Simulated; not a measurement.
# ZnGeTa2, PBE: a self-consistent calculation at fixed positions

Program: an electronic-structure code (development build), plane waves with its own PAW datasets. The cell is a known structure type with other elements put in, then strained and with its atoms displaced. It was generated, and needn't be a real material.

## Input

Lengths are in Å, energies in eV and positions fractional. Keys for the starting density, mixing and convergence are left out.

```yaml
crystal:
  lattice:
    - [0.128226, 3.150909, 3.083783]
    - [3.305358, -0.07109, 3.2831]
    - [3.217697, 3.262564, 0.016571]
  atoms:
    - { symbol: Zn, position: [0.730962, 0.761721, 0.770313] }
    - { symbol: Ge, position: [0.437966, 0.548592, 0.493325] }
    - { symbol: Ta, position: [0.998494, 0.00698, 0.018597] }
    - { symbol: Ta, position: [0.241129, 0.288258, 0.214368] }
kpoints:
  mp_grid: { grid: [5, 5, 5], shift: [0.0, 0.0, 0.0] }
magnetization:
  spin_polarized: false
scf:
  occupations: { method: fermi_dirac }
  lower_state_search: "off"
hamiltonian:
  pseudopotentials: { kind: paw }
  xc: pbe
basis:
  ecutwfc: 420
```

## Result

- Free energy: -27476.6970 eV per cell, -6869.1743 eV per atom (its zero depends on the PAW datasets)
- Energy extrapolated to zero smearing: -27476.6448 eV per cell
- Valence electrons: 52
- k-points at the start of the run: 63
- Spin: not polarised

Electrons near each atom are the smooth valence density's integral over a sphere (radii in Å: Zn 1.40, Ge 1.40, Ta 1.40). The spheres may overlap, only waves up to 11 Å⁻¹ are summed, and the values aren't ionic charges.

| Atom | Electrons |
|---|---|
| Zn 1 | 11.55 |
| Ge 2 | 13.11 |
| Ta 3 | 11.43 |
| Ta 4 | 11.46 |

Long-wave Fourier components of the smooth valence density, as its integral over the cell times exp(-iG·r), in electrons:

| h k l | d, Å | Re | Im |
|---|---|---|---|
| 0 1 0 | 3.838 | -3.31 | 4.19 |
| 1 1 1 | 3.727 | -3.67 | -3.73 |
| 0 0 1 | 3.697 | 0.43 | -0.13 |
| 1 0 0 | 3.530 | -2.58 | -2.69 |
| 1 0 1 | 3.238 | 0.59 | 1.48 |
| 0 1 1 | 3.192 | 1.01 | -1.89 |
| 1 1 0 | 3.166 | 1.36 | 1.51 |
| 0 1 -1 | 2.332 | 23.6 | -4.12 |
| 1 2 1 | 2.329 | 24.0 | -4.36 |
| 1 1 2 | 2.291 | 23.5 | -0.14 |
| 1 -1 0 | 2.256 | 21.4 | 7.95 |
| 2 1 1 | 2.201 | 21.8 | 3.94 |
| 1 0 -1 | 2.175 | 21.9 | 4.14 |
| 1 -1 1 | 1.982 | -0.76 | -1.66 |

This state isn't known to be the ground state.
